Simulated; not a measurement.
# Ag2, r2SCAN: a self-consistent calculation at fixed positions

Program: an electronic-structure code (development build), plane waves with its own PAW datasets. The system is an isolated atom, molecule or cluster in a periodic box.

## Input

Lengths are in Å, energies in eV and positions fractional. Keys for the starting density, mixing and convergence are left out.

```yaml
crystal:
  lattice:
    - [13.165625, 0.0, 0.0]
    - [0.0, 13.379861, 0.0]
    - [0.0, 0.0, 10.378367]
  atoms:
    - { symbol: Ag, position: [0.187245, 0.425668, 0.090142] }
    - { symbol: Ag, position: [0.042887, 0.529204, 0.959446] }
kpoints:
  mp_grid: { grid: [1, 1, 1], shift: [0.0, 0.0, 0.0] }
magnetization:
  spin_polarized: false
scf:
  occupations: { method: fermi_dirac, width: 0.0158 }
  lower_state_search: "off"
hamiltonian:
  pseudopotentials: { kind: paw }
  xc: r2scan
basis:
  ecutwfc: 500
```

## Result

- Free energy: -15203.7939 eV per cell, -7601.8969 eV per atom (its zero depends on the PAW datasets)
- Energy extrapolated to zero smearing: -15203.7939 eV per cell
- Valence electrons: 38
- k-points at the start of the run: 1
- Spin: not polarised

Electrons near each atom are the smooth valence density's integral over a sphere (radii in Å: Ag 1.40). The spheres may overlap, only waves up to 11 Å⁻¹ are summed, and the values aren't ionic charges.

| Atom | Electrons |
|---|---|
| Ag 1 | 17.87 |
| Ag 2 | 17.87 |

Long-wave Fourier components of the smooth valence density, as its integral over the cell times exp(-iG·r), in electrons:

| h k l | d, Å | Re | Im |
|---|---|---|---|
| 0 1 0 | 13.380 | -34.8 | -4.97 |
| 1 0 0 | 13.166 | 25.0 | -22.1 |
| 0 0 1 | 10.378 | 33.1 | -5.20 |
| 1 1 0 | 9.384 | -30.0 | 19.7 |
| 1 -1 0 | 9.384 | -16.9 | 19.8 |
| 0 1 1 | 8.201 | -35.6 | 0.50 |
| 0 1 -1 | 8.201 | -25.5 | -7.81 |
| 1 0 1 | 8.150 | 14.9 | -18.0 |
| 1 0 -1 | 8.150 | 30.0 | -19.1 |
| 1 1 1 | 6.961 | -22.2 | 20.2 |
| 1 1 -1 | 6.961 | -30.5 | 13.8 |
| 1 -1 1 | 6.961 | -6.97 | 11.4 |
| 1 -1 -1 | 6.961 | -24.7 | 21.2 |
| 0 2 0 | 6.690 | 26.6 | 7.74 |

This state isn't known to be the ground state.
